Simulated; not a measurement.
# Mo4Se4Mn4Ga, r2SCAN: a self-consistent calculation at fixed positions

Program: an electronic-structure code (development build), plane waves with its own PAW datasets. The cell is a known structure type with other elements put in, at an estimated volume. It was generated, and needn't be a real material.

## Input

Lengths are in Å, energies in eV and positions fractional. Keys for the starting density, mixing and convergence are left out.

```yaml
crystal:
  lattice:
    - [0.0, 4.793363, 4.793363]
    - [4.793363, 0.0, 4.793363]
    - [4.793363, 4.793363, 0.0]
  atoms:
    - { symbol: Mo, position: [0.4025, 0.4025, 0.4025] }
    - { symbol: Mo, position: [0.7925, 0.4025, 0.4025] }
    - { symbol: Mo, position: [0.4025, 0.4025, 0.7925] }
    - { symbol: Mo, position: [0.4025, 0.7925, 0.4025] }
    - { symbol: Se, position: [0.6338, 0.6338, 0.6338] }
    - { symbol: Se, position: [0.0986, 0.6338, 0.6338] }
    - { symbol: Se, position: [0.6338, 0.6338, 0.0986] }
    - { symbol: Se, position: [0.6338, 0.0986, 0.6338] }
    - { symbol: Mn, position: [0.1372, 0.1372, 0.1372] }
    - { symbol: Mn, position: [0.5884, 0.1372, 0.1372] }
    - { symbol: Mn, position: [0.1372, 0.1372, 0.5884] }
    - { symbol: Mn, position: [0.1372, 0.5884, 0.1372] }
    - { symbol: Ga, position: [0.0, 0.0, 0.0] }
kpoints:
  mp_grid: { grid: [3, 3, 3], shift: [0.0, 0.0, 0.0] }
magnetization:
  spin_polarized: false
scf:
  occupations: { method: cold, width: 0.0229 }
  lower_state_search: "off"
hamiltonian:
  pseudopotentials: { kind: paw }
  xc: r2scan
basis:
  ecutwfc: 500
```

## Result

- Free energy: -61173.1056 eV per cell, -4705.6235 eV per atom (its zero depends on the PAW datasets)
- Energy extrapolated to zero smearing: -61173.1065 eV per cell
- Valence electrons: 193
- k-points at the start of the run: 4
- Spin: not polarised

Electrons near each atom are the smooth valence density's integral over a sphere (radii in Å: Mo 1.40, Se 1.40, Mn 1.40, Ga 1.40). The spheres may overlap, only waves up to 11 Å⁻¹ are summed, and the values aren't ionic charges.

| Atom | Electrons |
|---|---|
| Mo 1 | 13.54 |
| Mo 2 | 13.54 |
| Mo 3 | 13.54 |
| Mo 4 | 13.54 |
| Se 5 | 15.77 |
| Se 6 | 15.77 |
| Se 7 | 15.77 |
| Se 8 | 15.77 |
| Mn 9 | 14.47 |
| Mn 10 | 14.47 |
| Mn 11 | 14.47 |
| Mn 12 | 14.47 |
| Ga 13 | 12.63 |

Long-wave Fourier components of the smooth valence density, as its integral over the cell times exp(-iG·r), in electrons:

| h k l | d, Å | Re | Im |
|---|---|---|---|
| 0 0 1 | 5.535 | -15.9 | -8.83 |
| 0 1 0 | 5.535 | -15.9 | -8.83 |
| 1 0 0 | 5.535 | -15.9 | -8.83 |
| 1 1 1 | 5.535 | -15.9 | 8.83 |
| 0 1 1 | 4.793 | 12.0 | 0.00 |
| 1 0 1 | 4.793 | 12.0 | 0.00 |
| 1 1 0 | 4.793 | 12.0 | 0.00 |
| 0 1 -1 | 3.389 | 15.5 | 0.00 |
| 1 0 -1 | 3.389 | 15.5 | 0.00 |
| 1 1 2 | 3.389 | 15.5 | 0.00 |
| 1 -1 0 | 3.389 | 15.5 | 0.00 |
| 1 2 1 | 3.389 | 15.5 | 0.00 |
| 2 1 1 | 3.389 | 15.5 | 0.00 |
| 0 1 2 | 2.890 | 15.0 | -8.11 |

This state isn't known to be the ground state.
